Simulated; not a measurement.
# As2CaZn2, a composed functional: a self-consistent calculation at fixed positions

Program: an electronic-structure code (development build), plane waves with its own PAW datasets. The cell matches entry 7221219 of the Crystallography Open Database, at 0.997 times its volume per atom.

## Input

Lengths are in Å, energies in eV and positions fractional. Keys for the starting density, mixing and convergence are left out.

```yaml
crystal:
  lattice:
    - [4.157193, 0.0, 0.0]
    - [-2.078596, 3.600237, 0.0]
    - [0.0, 0.0, 7.001903]
  atoms:
    - { symbol: As, position: [0.3333, 0.6667, 0.2583] }
    - { symbol: As, position: [0.6667, 0.3333, 0.7417] }
    - { symbol: Ca, position: [0.0, 0.0, 0.0] }
    - { symbol: Zn, position: [0.3333, 0.6667, 0.6303] }
    - { symbol: Zn, position: [0.6667, 0.3333, 0.3697] }
kpoints:
  mp_grid: { grid: [5, 5, 3], shift: [0.0, 0.0, 0.0] }
magnetization:
  spin_polarized: false
scf:
  occupations: { method: fermi_dirac, width: 0.0805 }
  lower_state_search: "off"
hamiltonian:
  pseudopotentials: { kind: paw }
  xc: { exchange: r2scan, correlation: pbe }
basis:
  ecutwfc: 500
```

## Result

- Free energy: -18204.1794 eV per cell, -3640.8359 eV per atom (its zero depends on the PAW datasets)
- Energy extrapolated to zero smearing: -18204.1793 eV per cell
- Valence electrons: 64
- k-points at the start of the run: 24
- Spin: not polarised

Electrons near each atom are the smooth valence density's integral over a sphere (radii in Å: As 1.40, Ca 1.40, Zn 1.40). The spheres may overlap, only waves up to 11 Å⁻¹ are summed, and the values aren't ionic charges.

| Atom | Electrons |
|---|---|
| As 1 | 14.37 |
| As 2 | 14.37 |
| Ca 3 | 8.40 |
| Zn 4 | 11.29 |
| Zn 5 | 11.29 |

Long-wave Fourier components of the smooth valence density, as its integral over the cell times exp(-iG·r), in electrons:

| h k l | d, Å | Re | Im |
|---|---|---|---|
| 0 0 1 | 7.002 | -7.90 | 0.00 |
| 1 0 0 | 3.600 | -14.1 | 0.00 |
| 0 1 0 | 3.600 | -14.1 | 0.00 |
| 1 -1 0 | 3.600 | -14.1 | 0.00 |
| 0 0 2 | 3.501 | -17.1 | 0.00 |
| 1 0 1 | 3.202 | 5.09 | 0.00 |
| 1 0 -1 | 3.202 | 19.6 | 0.00 |
| 0 1 1 | 3.202 | 19.6 | 0.00 |
| 0 1 -1 | 3.202 | 5.09 | 0.00 |
| 1 -1 1 | 3.202 | 19.6 | 0.00 |
| 1 -1 -1 | 3.202 | 5.10 | 0.00 |
| 0 1 2 | 2.510 | 25.6 | 0.00 |
| 0 1 -2 | 2.510 | 2.51 | 0.00 |
| 1 0 2 | 2.510 | 2.51 | 0.00 |

This state isn't known to be the ground state.
